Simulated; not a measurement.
# Al2LuGe2, r2SCAN: a self-consistent calculation at fixed positions

Program: an electronic-structure code (development build), plane waves with its own PAW datasets. The cell is strained, with displaced atoms. It was generated, and needn't be a real material.

## Input

Lengths are in Å, energies in eV and positions fractional. Keys for the starting density, mixing and convergence are left out.

```yaml
crystal:
  lattice:
    - [4.261484, -0.019769, 0.00934]
    - [-2.147862, 3.629251, -0.020506]
    - [0.014851, -0.029077, 6.703521]
  atoms:
    - { symbol: Al, position: [0.303766, 0.659354, 0.642391] }
    - { symbol: Al, position: [0.571845, 0.292007, 0.317544] }
    - { symbol: Lu, position: [0.022876, 0.99219, 0.037751] }
    - { symbol: Ge, position: [0.327975, 0.649038, 0.23524] }
    - { symbol: Ge, position: [0.71198, 0.394207, 0.750605] }
kpoints:
  mp_grid: { grid: [5, 5, 3], shift: [0.0, 0.0, 0.0] }
magnetization:
  spin_polarized: false
scf:
  occupations: { method: tetrahedron }
  lower_state_search: "off"
hamiltonian:
  pseudopotentials: { kind: paw }
  xc: r2scan
basis:
  ecutwfc: 500
```

## Result

- Free energy: -24430.9886 eV per cell, -4886.1977 eV per atom (its zero depends on the PAW datasets)
- Valence electrons: 59
- k-points at the start of the run: 38
- Spin: not polarised

Electrons near each atom are the smooth valence density's integral over a sphere (radii in Å: Al 1.40, Lu 1.40, Ge 1.40). The spheres may overlap, only waves up to 11 Å⁻¹ are summed, and the values aren't ionic charges.

| Atom | Electrons |
|---|---|
| Al 1 | 2.04 |
| Al 2 | 2.21 |
| Lu 3 | 22.95 |
| Ge 4 | 13.42 |
| Ge 5 | 13.18 |

Long-wave Fourier components of the smooth valence density, as its integral over the cell times exp(-iG·r), in electrons:

| h k l | d, Å | Re | Im |
|---|---|---|---|
| 0 0 1 | 6.703 | 21.1 | -5.59 |
| 1 -1 0 | 3.687 | 8.84 | -3.98 |
| 1 0 0 | 3.657 | 10.0 | -2.23 |
| 0 1 0 | 3.619 | 3.34 | 2.85 |
| 0 0 2 | 3.352 | -5.04 | -10.4 |
| 1 -1 1 | 3.242 | 33.5 | -6.86 |
| 1 -1 -1 | 3.220 | 0.30 | 1.58 |
| 1 0 -1 | 3.211 | 35.7 | -1.62 |
| 1 0 1 | 3.210 | -1.70 | -4.45 |
| 0 1 -1 | 3.196 | 3.36 | 7.79 |
| 0 1 1 | 3.173 | 30.4 | -4.81 |
| 1 -1 2 | 2.490 | 20.7 | -8.35 |
| 1 0 -2 | 2.472 | 22.0 | 3.44 |
| 1 0 2 | 2.470 | 16.8 | -8.90 |

This state isn't known to be the ground state.
